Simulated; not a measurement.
# V2Cl5F, r2SCAN: a self-consistent calculation at fixed positions

Program: an electronic-structure code (development build), plane waves with its own PAW datasets. The cell is a crystal's, with a point defect. It was generated, and needn't be a real material.

## Input

Lengths are in Å, energies in eV and positions fractional. Keys for the starting density, mixing and convergence are left out.

```yaml
crystal:
  lattice:
    - [2.784054, 4.98946, 0.100239]
    - [-2.771964, 4.98248, 0.166001]
    - [-2.839218, 1.806279, 5.583926]
  atoms:
    - { symbol: V, position: [0.318164, 0.316166, 0.018576] }
    - { symbol: V, position: [0.66415, 0.704146, 0.000992] }
    - { symbol: Cl, position: [0.103067, 0.156947, 0.230768] }
    - { symbol: Cl, position: [0.732514, 0.811488, 0.27111] }
    - { symbol: Cl, position: [0.423199, 0.477171, 0.248883] }
    - { symbol: Cl, position: [0.932635, 0.813445, 0.767193] }
    - { symbol: Cl, position: [0.263788, 0.145633, 0.771653] }
    - { symbol: F, position: [0.618932, 0.488009, 0.769055] }
kpoints:
  mp_grid: { grid: [4, 5, 4], shift: [0.0, 0.5, 0.0] }
magnetization:
  spin_polarized: false
scf:
  occupations: { method: cold, width: 0.0535 }
  lower_state_search: "off"
hamiltonian:
  pseudopotentials: { kind: paw }
  xc: r2scan
basis:
  ecutwfc: 500
```

## Result

- Free energy: -12069.1689 eV per cell, -1508.6461 eV per atom (its zero depends on the PAW datasets)
- Energy extrapolated to zero smearing: -12069.1698 eV per cell
- Valence electrons: 68
- k-points at the start of the run: 42
- Spin: not polarised

Electrons near each atom are the smooth valence density's integral over a sphere (radii in Å: V 1.40, Cl 1.28, F 0.96). The spheres may overlap, only waves up to 11 Å⁻¹ are summed, and the values aren't ionic charges.

| Atom | Electrons |
|---|---|
| V 1 | 12.74 |
| V 2 | 12.52 |
| Cl 3 | 6.43 |
| Cl 4 | 6.34 |
| Cl 5 | 6.29 |
| Cl 6 | 6.37 |
| Cl 7 | 6.39 |
| F 8 | 6.63 |

Long-wave Fourier components of the smooth valence density, as its integral over the cell times exp(-iG·r), in electrons:

| h k l | d, Å | Re | Im |
|---|---|---|---|
| 0 0 1 | 5.500 | 24.0 | -0.44 |
| 0 1 1 | 4.708 | -8.64 | -1.04 |
| 1 1 0 | 4.699 | -14.6 | -2.20 |
| 1 0 0 | 4.668 | -11.1 | 0.40 |
| 1 1 1 | 4.369 | -11.1 | 1.52 |
| 1 0 -1 | 4.176 | -5.86 | -2.40 |
| 0 1 0 | 4.095 | -8.50 | 0.35 |
| 0 1 2 | 3.215 | -6.80 | 1.18 |
| 1 0 1 | 3.153 | -10.4 | -0.98 |
| 1 1 -1 | 3.096 | -12.9 | -3.47 |
| 2 1 0 | 2.854 | 7.65 | 3.41 |
| 1 2 1 | 2.846 | 2.00 | -4.61 |
| 1 1 2 | 2.821 | -10.4 | 2.82 |
| 1 -1 -1 | 2.777 | 4.75 | 2.33 |

This state isn't known to be the ground state.
